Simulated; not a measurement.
# Te2Cu2, PBE: a self-consistent calculation at fixed positions

Program: an electronic-structure code (development build), plane waves with its own PAW datasets. The cell is a known structure type with other elements put in, at an estimated volume. It was generated, and needn't be a real material.

## Input

Lengths are in Å, energies in eV and positions fractional. Keys for the starting density, mixing and convergence are left out.

```yaml
crystal:
  lattice:
    - [4.150241, 0.0, 0.0]
    - [-2.075121, 3.594217, 0.0]
    - [0.0, 0.0, 6.738499]
  atoms:
    - { symbol: Te, position: [0.3333, 0.6667, 0.25] }
    - { symbol: Te, position: [0.6666, 0.3333, 0.75] }
    - { symbol: Cu, position: [0.0, 0.0, 0.0] }
    - { symbol: Cu, position: [0.0, 0.0, 0.5] }
kpoints:
  mp_grid: { grid: [5, 5, 3], shift: [0.0, 0.0, 0.0] }
magnetization:
  spin_polarized: false
scf:
  occupations: { method: fermi_dirac, width: 0.0658 }
  lower_state_search: "off"
hamiltonian:
  pseudopotentials: { kind: paw }
  xc: pbe
basis:
  ecutwfc: 420
```

## Result

- Free energy: -27209.4882 eV per cell, -6802.3720 eV per atom (its zero depends on the PAW datasets)
- Energy extrapolated to zero smearing: -27209.4652 eV per cell
- Valence electrons: 70
- k-points at the start of the run: 18
- Spin: not polarised

Electrons near each atom are the smooth valence density's integral over a sphere (radii in Å: Te 1.40, Cu 1.40). The spheres may overlap, only waves up to 11 Å⁻¹ are summed, and the values aren't ionic charges.

| Atom | Electrons |
|---|---|
| Te 1 | 13.97 |
| Te 2 | 13.97 |
| Cu 3 | 18.14 |
| Cu 4 | 18.14 |

Long-wave Fourier components of the smooth valence density, as the integral over the cell of the density times exp(-iG·r), in electrons:

| h k l | d, Å | Re | Im |
|---|---|---|---|
| 0 1 0 | 3.594 | 20.4 | 0.00 |
| 1 -1 0 | 3.594 | 20.4 | 0.00 |
| 1 0 0 | 3.594 | 20.4 | 0.00 |
| 0 0 2 | 3.369 | 9.96 | 0.00 |
| 0 1 1 | 3.171 | 16.9 | 0.00 |
| 0 1 -1 | 3.171 | -16.9 | 0.00 |
| 1 -1 1 | 3.171 | 16.9 | 0.01 |
| 1 -1 -1 | 3.171 | -16.9 | -0.01 |
| 1 0 1 | 3.171 | -16.9 | -0.01 |
| 1 0 -1 | 3.171 | 16.9 | 0.01 |
| 0 1 2 | 2.458 | 33.8 | 0.00 |
| 0 1 -2 | 2.458 | 33.8 | 0.00 |
| 1 -1 2 | 2.458 | 33.9 | 0.00 |
| 1 -1 -2 | 2.458 | 33.9 | 0.00 |

This state isn't known to be the ground state.
